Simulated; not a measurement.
# B3La3Pt6, PBE: a self-consistent calculation at fixed positions

Program: an electronic-structure code (development build), plane waves with its own PAW datasets. The cell is strained, with displaced atoms. It was generated, and needn't be a real material.

## Input

Lengths are in Å, energies in eV and positions fractional. Keys for the starting density, mixing and convergence are left out.

```yaml
crystal:
  lattice:
    - [5.601589, -0.001575, -0.030718]
    - [-2.802158, 4.829264, 0.062137]
    - [-0.043933, 0.077251, 7.980889]
  atoms:
    - { symbol: B, position: [0.524813, 0.022039, 0.509243] }
    - { symbol: B, position: [0.476561, 0.505311, 0.843111] }
    - { symbol: B, position: [0.983521, 0.461599, 0.170573] }
    - { symbol: La, position: [0.467874, 0.965971, 0.98141] }
    - { symbol: La, position: [0.554133, 0.549074, 0.36018] }
    - { symbol: La, position: [0.009139, 0.512084, 0.700314] }
    - { symbol: Pt, position: [0.163748, 0.308299, 0.012707] }
    - { symbol: Pt, position: [0.807305, 0.132112, 0.338651] }
    - { symbol: Pt, position: [0.708135, 0.851428, 0.651702] }
    - { symbol: Pt, position: [0.86974, 0.694267, 0.985542] }
    - { symbol: Pt, position: [0.136663, 0.850239, 0.350442] }
    - { symbol: Pt, position: [0.300148, 0.160918, 0.676406] }
kpoints:
  mp_grid: { grid: [4, 4, 3], shift: [0.0, 0.5, 0.0] }
magnetization:
  spin_polarized: false
scf:
  occupations: { method: fermi_dirac }
  lower_state_search: "off"
hamiltonian:
  pseudopotentials: { kind: paw }
  xc: pbe
basis:
  ecutwfc: 420
```

## Result

- Free energy: -94365.1980 eV per cell, -7863.7665 eV per atom (its zero depends on the PAW datasets)
- Energy extrapolated to zero smearing: -94365.1296 eV per cell
- Valence electrons: 150
- k-points at the start of the run: 24
- Spin: not polarised

Electrons near each atom are the smooth valence density's integral over a sphere (radii in Å: B 1.15, La 1.40, Pt 1.40). The spheres may overlap, only waves up to 11 Å⁻¹ are summed, and the values aren't ionic charges.

| Atom | Electrons |
|---|---|
| B 1 | 3.25 |
| B 2 | 3.07 |
| B 3 | 2.98 |
| La 4 | 8.28 |
| La 5 | 8.34 |
| La 6 | 8.32 |
| Pt 7 | 17.20 |
| Pt 8 | 17.31 |
| Pt 9 | 17.22 |
| Pt 10 | 17.10 |
| Pt 11 | 16.96 |
| Pt 12 | 17.11 |

Long-wave Fourier components of the smooth valence density, as the integral over the cell of the density times exp(-iG·r), in electrons:

| h k l | d, Å | Re | Im |
|---|---|---|---|
| 0 0 1 | 7.979 | -2.00 | 3.88 |
| 1 -1 0 | 4.846 | 14.8 | -2.10 |
| 1 0 0 | 4.844 | 15.2 | 1.75 |
| 0 1 0 | 4.828 | 15.6 | 3.99 |
| 1 -1 -1 | 4.178 | 2.60 | -15.3 |
| 0 1 1 | 4.167 | -19.5 | -4.07 |
| 1 0 1 | 4.141 | 14.2 | -18.6 |
| 1 0 -1 | 4.141 | 6.05 | 4.45 |
| 1 -1 1 | 4.107 | 6.81 | 13.3 |
| 0 1 -1 | 4.096 | -19.4 | -0.56 |
| 0 0 2 | 3.990 | 3.93 | 5.53 |
| 1 -1 -2 | 3.110 | -0.62 | 11.2 |
| 0 1 2 | 3.105 | -13.6 | 5.16 |
| 1 0 2 | 3.080 | 0.45 | 5.65 |

This state isn't known to be the ground state.
